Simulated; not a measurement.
# As4Bi2, r2SCANh: a self-consistent calculation at fixed positions

Program: an electronic-structure code (development build), plane waves with its own PAW datasets. The cell is a known structure type with other elements put in, then strained and with its atoms displaced. It was generated, and needn't be a real material.

## Input

Lengths are in Å, energies in eV and positions fractional. Keys for the starting density, mixing and convergence are left out.

```yaml
crystal:
  lattice:
    - [4.182909, 0.004023, -0.011918]
    - [0.004023, 4.216789, -0.03922]
    - [-0.02441, -0.080328, 8.589466]
  atoms:
    - { symbol: As, position: [0.075661, 0.418481, 0.30632] }
    - { symbol: As, position: [0.475554, 0.056982, 0.651483] }
    - { symbol: As, position: [0.909106, 0.0002, 0.018743] }
    - { symbol: As, position: [0.491782, 0.470072, 0.054609] }
    - { symbol: Bi, position: [0.084673, 0.458525, 0.747342] }
    - { symbol: Bi, position: [0.477419, 0.031696, 0.267371] }
kpoints:
  mp_grid: { grid: [3, 3, 1], shift: [0, 0, 0] }
magnetization:
  spin_polarized: false
scf:
  occupations: { method: fermi_dirac, width: 0.0115 }
hamiltonian:
  pseudopotentials: { kind: paw }
  xc: r2scanh
basis:
  ecutwfc: 500
```

## Result

The hybrid ran on the mesh above. Its free energy and density were then corrected to a 4×4×2 mesh, by adding the change that an r2SCAN run showed between the two meshes.

- Free energy: -44272.1831 eV per cell, -7378.6972 eV per atom (its zero depends on the PAW datasets)
- Valence electrons: 90
- k-points at the start of the run: 5
- Spin: not polarised

Electrons near each atom are the smooth valence density's integral over a sphere (radii in Å: As 1.40, Bi 1.40). The spheres may overlap, only waves up to 11 Å⁻¹ are summed, and the values aren't ionic charges.

| Atom | Electrons |
|---|---|
| As 1 | 14.11 |
| As 2 | 13.95 |
| As 3 | 13.88 |
| As 4 | 14.00 |
| Bi 5 | 12.80 |
| Bi 6 | 13.03 |

Long-wave Fourier components of the smooth valence density, as its integral over the cell times exp(-iG·r), in electrons:

| h k l | d, Å | Re | Im |
|---|---|---|---|
| 0 0 1 | 8.588 | 12.5 | -8.04 |
| 0 0 2 | 4.294 | -13.0 | -12.1 |
| 0 1 0 | 4.216 | 1.21 | -17.1 |
| 1 0 0 | 4.183 | -4.44 | -8.18 |
| 0 1 -1 | 3.813 | -0.82 | 0.82 |
| 1 0 -1 | 3.769 | 2.19 | 6.82 |
| 0 1 1 | 3.757 | -4.97 | 4.25 |
| 1 0 1 | 3.752 | 3.34 | 10.4 |
| 0 1 -2 | 3.037 | 6.85 | 15.8 |
| 1 0 -2 | 3.005 | -4.90 | -3.73 |
| 1 0 2 | 2.988 | 0.30 | 31.4 |
| 0 1 2 | 2.981 | 4.73 | -1.80 |
| 1 1 0 | 2.972 | -16.9 | 12.0 |
| 1 -1 0 | 2.967 | -8.64 | 10.5 |

This state isn't known to be the ground state.
